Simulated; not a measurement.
# Se2Na4, LDA: a self-consistent calculation at fixed positions

Program: an electronic-structure code (development build), plane waves with its own PAW datasets. The cell is a known structure type with other elements put in, at an estimated volume, with no exact symmetry. It was generated, and needn't be a real material.

## Input

Lengths are in Å, energies in eV and positions fractional. Keys for the starting density, mixing and convergence are left out.

```yaml
crystal:
  lattice:
    - [-3.60365957, 0.03615869, 3.48541499]
    - [3.5299094, 0.00392263, 3.41166482]
    - [-0.03223606, 7.02693084, 0.04008132]
  atoms:
    - { symbol: Se, position: [0.96454, 0.933138, 0.96206] }
    - { symbol: Se, position: [0.530191, 0.479296, 0.45814] }
    - { symbol: Na, position: [0.911781, 0.470687, 0.190793] }
    - { symbol: Na, position: [0.474186, 0.914404, 0.727187] }
    - { symbol: Na, position: [0.060604, 0.569839, 0.793431] }
    - { symbol: Na, position: [0.502733, 0.974705, 0.268327] }
kpoints:
  mp_grid: { grid: [4, 4, 3], shift: [0.5, 0.5, 0.5] }
magnetization:
  spin_polarized: false
scf:
  occupations: { method: fermi_dirac }
  lower_state_search: "off"
hamiltonian:
  pseudopotentials: { kind: paw }
  xc: lda
basis:
  ecutwfc: 420
```

## Result

- Free energy: -16637.4370 eV per cell, -2772.9062 eV per atom (its zero depends on the PAW datasets)
- Energy extrapolated to zero smearing: -16637.4370 eV per cell
- Valence electrons: 68
- k-points at the start of the run: 24
- Spin: not polarised

Electrons near each atom are the smooth valence density's integral over a sphere (radii in Å: Se 1.40, Na 1.40). The spheres may overlap, only waves up to 11 Å⁻¹ are summed, and the values aren't ionic charges.

| Atom | Electrons |
|---|---|
| Se 1 | 15.09 |
| Se 2 | 14.99 |
| Na 3 | 8.34 |
| Na 4 | 8.26 |
| Na 5 | 8.56 |
| Na 6 | 8.28 |

Long-wave Fourier components of the smooth valence density, as its integral over the cell times exp(-iG·r), in electrons:

| h k l | d, Å | Re | Im |
|---|---|---|---|
| 0 0 1 | 7.026 | 3.13 | -0.16 |
| 1 0 0 | 5.010 | -1.68 | 5.85 |
| 0 1 0 | 4.906 | -1.41 | 11.0 |
| 1 0 1 | 4.108 | 38.2 | 8.47 |
| 1 0 -1 | 4.052 | 23.1 | -5.93 |
| 0 1 1 | 4.026 | 9.20 | 12.0 |
| 0 1 -1 | 4.019 | 26.2 | 0.93 |
| 1 -1 0 | 3.566 | -3.73 | -5.36 |
| 0 0 2 | 3.513 | -3.67 | 10.1 |
| 1 1 0 | 3.448 | -0.80 | 1.34 |
| 1 -1 1 | 3.192 | -5.63 | -0.68 |
| 1 -1 -1 | 3.169 | 1.54 | 0.09 |
| 1 1 1 | 3.109 | -11.0 | 8.56 |
| 1 1 -1 | 3.081 | 3.75 | 6.58 |

This state isn't known to be the ground state.
